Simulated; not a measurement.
# NaScTe2, r2SCAN: a self-consistent calculation at fixed positions

Program: an electronic-structure code (development build), plane waves with its own PAW datasets. The cell is disordered. It was generated, and needn't be a real material.

## Input

Lengths are in Å, energies in eV and positions fractional. Keys for the starting density, mixing and convergence are left out.

```yaml
crystal:
  lattice:
    - [5.239319, -0.058901, 0.330775]
    - [0.581869, 4.743086, 0.330585]
    - [1.01352, -0.513162, 5.016938]
  atoms:
    - { symbol: Na, position: [0.524496, 0.858923, 0.518032] }
    - { symbol: Sc, position: [0.672402, 0.325087, 0.935637] }
    - { symbol: Te, position: [0.120019, 0.906323, 0.0973] }
    - { symbol: Te, position: [0.157322, 0.404531, 0.432238] }
kpoints:
  mp_grid: { grid: [4, 4, 4], shift: [0.5, 0.5, 0.5] }
magnetization:
  spin_polarized: false
scf:
  occupations: { method: fermi_dirac }
  lower_state_search: "off"
hamiltonian:
  pseudopotentials: { kind: paw }
  xc: r2scan
basis:
  ecutwfc: 500
```

## Result

- Free energy: -17619.3966 eV per cell, -4404.8492 eV per atom (its zero depends on the PAW datasets)
- Energy extrapolated to zero smearing: -17619.3319 eV per cell
- Valence electrons: 52
- k-points at the start of the run: 32
- Spin: not polarised

Electrons near each atom are the smooth valence density's integral over a sphere (radii in Å: Na 1.40, Sc 1.40, Te 1.40). The spheres may overlap, only waves up to 11 Å⁻¹ are summed, and the values aren't ionic charges.

| Atom | Electrons |
|---|---|
| Na 1 | 8.27 |
| Sc 2 | 9.22 |
| Te 3 | 14.08 |
| Te 4 | 14.11 |

Long-wave Fourier components of the smooth valence density, as its integral over the cell times exp(-iG·r), in electrons:

| h k l | d, Å | Re | Im |
|---|---|---|---|
| 1 0 0 | 5.034 | 4.94 | -11.0 |
| 0 0 1 | 4.964 | -1.10 | -8.41 |
| 0 1 0 | 4.755 | 1.21 | -1.59 |
| 1 0 1 | 4.114 | -6.34 | -2.26 |
| 1 1 0 | 3.686 | 2.60 | -2.30 |
| 0 1 -1 | 3.502 | 5.19 | 1.33 |
| 0 1 1 | 3.369 | 10.3 | -2.99 |
| 1 -1 0 | 3.266 | -4.82 | 0.77 |
| 1 1 1 | 3.219 | 28.7 | 0.00 |
| 1 0 -1 | 3.147 | 14.3 | 14.4 |
| 1 -1 1 | 3.014 | 1.60 | -29.6 |
| 1 1 -1 | 2.754 | 23.3 | 0.08 |
| 2 0 1 | 2.527 | -10.9 | -1.63 |
| 2 0 0 | 2.517 | 0.25 | -21.2 |

This state isn't known to be the ground state.
